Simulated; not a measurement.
# P2I4, a composed functional: a self-consistent calculation at fixed positions

Program: an electronic-structure code (development build), plane waves with its own PAW datasets. The cell matches entry 2004493 of the Crystallography Open Database, at 0.981 times its volume per atom.

## Input

Lengths are in Å, energies in eV and positions fractional. Keys for the starting density, mixing and convergence are left out.

```yaml
crystal:
  lattice:
    - [4.43233944, 0.0, 0.0]
    - [1.00063963, 6.92683941, 0.0]
    - [2.03018236, 0.89213127, 6.95377524]
  atoms:
    - { symbol: P, position: [0.607, 0.1395, 0.9628] }
    - { symbol: P, position: [0.393, 0.8605, 0.0372] }
    - { symbol: I, position: [0.44239, 0.22834, 0.66245] }
    - { symbol: I, position: [0.55761, 0.77166, 0.33755] }
    - { symbol: I, position: [0.18239, 0.3085, 0.19424] }
    - { symbol: I, position: [0.81761, 0.6915, 0.80576] }
kpoints:
  mp_grid: { grid: [4, 3, 3], shift: [0.0, 0.5, 0.0] }
magnetization:
  spin_polarized: false
scf:
  occupations: { method: fermi_dirac }
  lower_state_search: "off"
hamiltonian:
  pseudopotentials: { kind: paw }
  xc: { exchange: r2scan, correlation: pbe }
basis:
  ecutwfc: 500
```

## Result

- Free energy: -31629.0958 eV per cell, -5271.5160 eV per atom (its zero depends on the PAW datasets)
- Energy extrapolated to zero smearing: -31629.0958 eV per cell
- Valence electrons: 78
- k-points at the start of the run: 19
- Spin: not polarised

Electrons near each atom are the smooth valence density's integral over a sphere (radii in Å: P 1.39, I 1.40). The spheres may overlap, only waves up to 11 Å⁻¹ are summed, and the values aren't ionic charges.

| Atom | Electrons |
|---|---|
| P 1 | 4.55 |
| P 2 | 4.55 |
| I 3 | 15.09 |
| I 4 | 15.09 |
| I 5 | 15.09 |
| I 6 | 15.09 |

Long-wave Fourier components of the smooth valence density, as its integral over the cell times exp(-iG·r), in electrons:

| h k l | d, Å | Re | Im |
|---|---|---|---|
| 0 0 1 | 6.954 | 2.43 | 0.00 |
| 0 1 0 | 6.870 | -1.59 | 0.00 |
| 0 1 1 | 5.231 | -0.88 | 0.00 |
| 0 1 -1 | 4.603 | -1.69 | 0.00 |
| 1 0 0 | 4.234 | -17.7 | 0.00 |
| 1 0 1 | 4.127 | -2.95 | 0.00 |
| 1 1 1 | 3.851 | -22.9 | 0.00 |
| 1 1 0 | 3.784 | -35.2 | 0.00 |
| 0 0 2 | 3.477 | -23.6 | 0.00 |
| 1 -1 0 | 3.449 | 16.6 | 0.00 |
| 0 2 0 | 3.435 | -38.9 | 0.00 |
| 1 -1 1 | 3.291 | 31.6 | 0.00 |
| 0 1 2 | 3.275 | -23.9 | 0.00 |
| 1 0 -1 | 3.258 | 23.3 | 0.00 |

This state isn't known to be the ground state.
